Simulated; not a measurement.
# Sb4Th2, PBE: a self-consistent calculation at fixed positions

Program: an electronic-structure code (development build), plane waves with its own PAW datasets. The cell is a known structure type with other elements put in, at an estimated volume. It was generated, and needn't be a real material.

## Input

Lengths are in Å, energies in eV and positions fractional. Keys for the starting density, mixing and convergence are left out.

```yaml
crystal:
  lattice:
    - [0.0, 4.359176, 4.359176]
    - [4.359176, 0.0, 4.359176]
    - [4.359176, 4.359176, 0.0]
  atoms:
    - { symbol: Sb, position: [0.625, 0.625, 0.625] }
    - { symbol: Sb, position: [0.125, 0.625, 0.625] }
    - { symbol: Sb, position: [0.625, 0.625, 0.125] }
    - { symbol: Sb, position: [0.625, 0.125, 0.625] }
    - { symbol: Th, position: [0.0, 0.0, 0.0] }
    - { symbol: Th, position: [0.25, 0.25, 0.25] }
kpoints:
  mp_grid: { grid: [4, 4, 4], shift: [0.0, 0.0, 0.0] }
magnetization:
  spin_polarized: false
scf:
  occupations: { method: cold, width: 0.2235 }
  lower_state_search: "off"
hamiltonian:
  pseudopotentials: { kind: paw }
  xc: pbe
basis:
  ecutwfc: 420
```

## Result

- Free energy: -52405.8107 eV per cell, -8734.3018 eV per atom (its zero depends on the PAW datasets)
- Energy extrapolated to zero smearing: -52405.8094 eV per cell
- Valence electrons: 84
- k-points at the start of the run: 8
- Spin: not polarised

Electrons near each atom are the smooth valence density's integral over a sphere (radii in Å: Sb 1.40, Th 1.40). The spheres may overlap, only waves up to 11 Å⁻¹ are summed, and the values aren't ionic charges.

| Atom | Electrons |
|---|---|
| Sb 1 | 13.13 |
| Sb 2 | 13.13 |
| Sb 3 | 13.13 |
| Sb 4 | 13.13 |
| Th 5 | 8.50 |
| Th 6 | 8.50 |

Long-wave Fourier components of the smooth valence density, as its integral over the cell times exp(-iG·r), in electrons:

| h k l | d, Å | Re | Im |
|---|---|---|---|
| 0 0 1 | 5.034 | -9.38 | 9.38 |
| 0 1 0 | 5.034 | -9.38 | 9.38 |
| 1 0 0 | 5.034 | -9.38 | 9.38 |
| 1 1 1 | 5.034 | -9.38 | -9.38 |
| 0 1 -1 | 3.082 | 7.84 | 0.00 |
| 1 0 -1 | 3.082 | 7.84 | 0.00 |
| 1 1 2 | 3.082 | 7.84 | 0.00 |
| 1 2 1 | 3.082 | 7.84 | 0.00 |
| 1 -1 0 | 3.082 | 7.84 | 0.00 |
| 2 1 1 | 3.082 | 7.84 | 0.00 |
| 0 1 2 | 2.629 | 13.9 | 13.9 |
| 0 2 1 | 2.629 | 13.9 | 13.9 |
| 1 0 2 | 2.629 | 13.9 | 13.9 |
| 1 1 -1 | 2.629 | 13.9 | -13.9 |

This state isn't known to be the ground state.
